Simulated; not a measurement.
# Tl2Se4Al2, r2SCAN: a self-consistent calculation at fixed positions

Program: an electronic-structure code (development build), plane waves with its own PAW datasets. The cell is a crystal's, with a point defect. It was generated, and needn't be a real material. It carries a charge of +1 e.

## Input

Lengths are in Å, energies in eV and positions fractional. Keys for the starting density, mixing and convergence are left out.

```yaml
crystal:
  lattice:
    - [0.02996, 0.019723, 6.328616]
    - [4.0993, -4.074366, 3.170888]
    - [4.094164, 4.09919, -3.132374]
  atoms:
    - { symbol: Tl, position: [0.257187, 0.996391, 0.992469] }
    - { symbol: Tl, position: [0.72423, 0.004495, 0.976653] }
    - { symbol: Se, position: [0.667249, 0.507706, 0.824418] }
    - { symbol: Se, position: [0.163502, 0.162289, 0.502768] }
    - { symbol: Se, position: [0.332259, 0.499931, 0.141295] }
    - { symbol: Al, position: [0.850316, 0.822665, 0.509481] }
    - { symbol: Al, position: [0.725361, 0.492025, 0.488997] }
    - { symbol: Se, position: [0.230835, 0.523393, 0.485998] }
kpoints:
  mp_grid: { grid: [4, 3, 3], shift: [0.5, 0.0, 0.5] }
magnetization:
  spin_polarized: false
scf:
  occupations: { method: fermi_dirac }
  lower_state_search: "off"
hamiltonian:
  pseudopotentials: { kind: paw }
  xc: r2scan
total_charge: 1
basis:
  ecutwfc: 500
```

## Result

- Free energy: -45917.8882 eV per cell, -5739.7360 eV per atom (its zero depends on the PAW datasets)
- Energy extrapolated to zero smearing: -45917.8186 eV per cell
- Valence electrons: 95
- k-points at the start of the run: 18
- Spin: not polarised

Electrons near each atom are the smooth valence density's integral over a sphere (radii in Å: Tl 1.40, Se 1.40, Al 1.40). The spheres may overlap, only waves up to 11 Å⁻¹ are summed, and the values aren't ionic charges.

| Atom | Electrons |
|---|---|
| Tl 1 | 11.12 |
| Tl 2 | 11.13 |
| Se 3 | 14.93 |
| Se 4 | 14.85 |
| Se 5 | 14.89 |
| Al 6 | 1.89 |
| Al 7 | 2.05 |
| Se 8 | 14.96 |

Long-wave Fourier components of the smooth valence density, as the integral over the cell of the density times exp(-iG·r), in electrons:

| h k l | d, Å | Re | Im |
|---|---|---|---|
| 0 0 1 | 5.811 | 4.59 | 2.72 |
| 0 1 0 | 5.776 | -14.6 | -7.86 |
| 1 1 0 | 5.031 | 5.07 | 0.78 |
| 1 0 0 | 5.023 | -6.24 | -22.6 |
| 1 1 -1 | 4.993 | -8.48 | 0.82 |
| 1 0 -1 | 4.986 | 3.00 | 21.0 |
| 0 1 1 | 4.096 | 10.2 | 9.85 |
| 0 1 -1 | 4.096 | 10.7 | 6.70 |
| 1 1 1 | 3.192 | 26.8 | 0.41 |
| 1 0 1 | 3.190 | -33.0 | 16.9 |
| 1 2 0 | 3.173 | -24.7 | -11.0 |
| 1 -1 0 | 3.167 | 18.6 | 10.1 |
| 2 1 -1 | 3.164 | 7.92 | -2.39 |
| 1 2 -1 | 3.163 | 25.8 | 9.69 |

This state isn't known to be the ground state.
